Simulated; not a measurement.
# Si3Na, a composed functional: a self-consistent calculation at fixed positions

Program: an electronic-structure code (development build), plane waves with its own PAW datasets. The system is an isolated atom, molecule or cluster in a periodic box.

## Input

Lengths are in Å, energies in eV and positions fractional. Keys for the starting density, mixing and convergence are left out.

```yaml
crystal:
  lattice:
    - [16.307502, 0.0, 0.0]
    - [0.0, 16.307502, 0.0]
    - [0.0, 0.0, 16.307502]
  atoms:
    - { symbol: Si, position: [0.632448202, 0.550863204, 0.60798457] }
    - { symbol: Si, position: [0.408198234, 0.615076329, 0.419845041] }
    - { symbol: Si, position: [0.506436116, 0.33021569, 0.445039358] }
    - { symbol: Na, position: [0.5, 0.5, 0.5] }
kpoints:
  mp_grid: { grid: [1, 1, 1], shift: [0.0, 0.0, 0.0] }
magnetization:
  spin_polarized: true
scf:
  occupations: { method: gaussian, width: 0.0285 }
hamiltonian:
  pseudopotentials: { kind: paw }
  xc: { exchange: { slater: 0.17, pbe: 0.83 }, correlation: lyp }
basis:
  ecutwfc: 420
```

## Result

- Free energy: -3359.6473 eV per cell, -839.9118 eV per atom (its zero depends on the PAW datasets)
- Energy extrapolated to zero smearing: -3359.6371 eV per cell
- Valence electrons: 21
- k-points at the start of the run: 1
- Spin: collinear
- Total spin moment of the cell: about 2.1 μB

Electrons near each atom are the smooth valence density's integral over a sphere (radii in Å: Si 1.40, Na 1.40). The spheres may overlap, only waves up to 11 Å⁻¹ are summed, and the values aren't ionic charges. The spin moments are the program's own, from other spheres that don't overlap.

| Atom | Electrons | Spin moment, μB |
|---|---|---|
| Si 1 | 2.62 | 0.97 |
| Si 2 | 2.64 | -0.85 |
| Si 3 | 2.62 | 0.97 |
| Na 4 | 8.31 | 0.02 |

Long-wave Fourier components of the smooth valence density, as its integral over the cell times exp(-iG·r), in electrons:

| h k l | d, Å | Re | Im |
|---|---|---|---|
| 0 0 1 | 16.308 | -18.7 | -0.76 |
| 0 1 0 | 16.308 | -17.1 | 0.40 |
| 1 0 0 | 16.308 | -18.4 | 0.91 |
| 0 1 1 | 11.531 | 14.8 | -0.26 |
| 0 1 -1 | 11.531 | 16.0 | 0.22 |
| 1 0 1 | 11.531 | 14.1 | 0.70 |
| 1 0 -1 | 11.531 | 19.3 | -1.69 |
| 1 1 0 | 11.531 | 15.6 | -0.76 |
| 1 -1 0 | 11.531 | 14.4 | -1.53 |
| 1 1 1 | 9.415 | -11.6 | -1.28 |
| 1 1 -1 | 9.415 | -17.1 | 1.53 |
| 1 -1 1 | 9.415 | -11.5 | 2.21 |
| 1 -1 -1 | 9.415 | -14.8 | 0.41 |
| 0 0 2 | 8.154 | 13.4 | 1.71 |

This state isn't known to be the ground state.
